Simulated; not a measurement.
# Hg4Cl8, PBE: a self-consistent calculation at fixed positions

Program: an electronic-structure code (development build), plane waves with its own PAW datasets. The cell is a slab in vacuum. It was generated, and needn't be a real material.

## Input

Lengths are in Å, energies in eV and positions fractional. Keys for the starting density, mixing and convergence are left out.

```yaml
crystal:
  lattice:
    - [5.948793, 0.0, 0.0]
    - [-0.075917, 4.334887, 0.0]
    - [0.0, 0.0, 20.773948]
  atoms:
    - { symbol: Hg, position: [0.251881, 0.082783, 0.050571] }
    - { symbol: Hg, position: [0.734982, 0.963948, 0.489846] }
    - { symbol: Hg, position: [0.774825, 0.580343, 0.18551] }
    - { symbol: Hg, position: [0.240906, 0.451914, 0.338087] }
    - { symbol: Cl, position: [0.205004, 0.385677, 0.123374] }
    - { symbol: Cl, position: [0.768135, 0.616261, 0.407905] }
    - { symbol: Cl, position: [0.738636, 0.897925, 0.115322] }
    - { symbol: Cl, position: [0.226071, 0.138358, 0.423761] }
    - { symbol: Cl, position: [0.248459, 0.830193, 0.258048] }
    - { symbol: Cl, position: [0.774425, 0.231212, 0.265471] }
    - { symbol: Cl, position: [0.704237, 0.369202, 0.569273] }
    - { symbol: Cl, position: [0.23436, 0.745749, 0.563389] }
kpoints:
  mp_grid: { grid: [3, 4, 1], shift: [0.0, 0.5, 0.0] }
magnetization:
  spin_polarized: false
scf:
  occupations: { method: fermi_dirac }
  lower_state_search: "off"
hamiltonian:
  pseudopotentials: { kind: paw }
  xc: pbe
basis:
  ecutwfc: 420
```

## Result

- Free energy: -63891.3298 eV per cell, -5324.2775 eV per atom (its zero depends on the PAW datasets)
- Energy extrapolated to zero smearing: -63891.1833 eV per cell
- Valence electrons: 136
- k-points at the start of the run: 6
- Spin: not polarised

Electrons near each atom are the smooth valence density's integral over a sphere (radii in Å: Hg 1.40, Cl 1.28). The spheres may overlap, only waves up to 11 Å⁻¹ are summed, and the values aren't ionic charges.

| Atom | Electrons |
|---|---|
| Hg 1 | 18.79 |
| Hg 2 | 18.50 |
| Hg 3 | 18.97 |
| Hg 4 | 18.61 |
| Cl 5 | 6.54 |
| Cl 6 | 6.24 |
| Cl 7 | 6.57 |
| Cl 8 | 6.24 |
| Cl 9 | 6.21 |
| Cl 10 | 6.27 |
| Cl 11 | 6.08 |
| Cl 12 | 5.95 |

Long-wave Fourier components of the smooth valence density, as the integral over the cell of the density times exp(-iG·r), in electrons:

| h k l | d, Å | Re | Im |
|---|---|---|---|
| 0 0 1 | 20.774 | -19.1 | -66.8 |
| 0 0 2 | 10.387 | 15.7 | -15.3 |
| 0 0 3 | 6.925 | -14.8 | -11.5 |
| 1 0 0 | 5.948 | 4.49 | -0.42 |
| 1 0 1 | 5.718 | -0.63 | -23.1 |
| 1 0 -1 | 5.718 | 5.31 | -10.8 |
| 0 0 4 | 5.194 | 3.12 | -14.9 |
| 1 0 2 | 5.162 | 9.22 | -1.63 |
| 1 0 -2 | 5.162 | -18.6 | -1.55 |
| 1 0 3 | 4.512 | -16.2 | -52.9 |
| 1 0 -3 | 4.512 | 15.5 | -50.9 |
| 0 1 0 | 4.335 | -0.59 | -1.34 |
| 0 1 1 | 4.244 | 3.40 | 9.97 |
| 0 1 -1 | 4.244 | 4.15 | -21.7 |

This state isn't known to be the ground state.
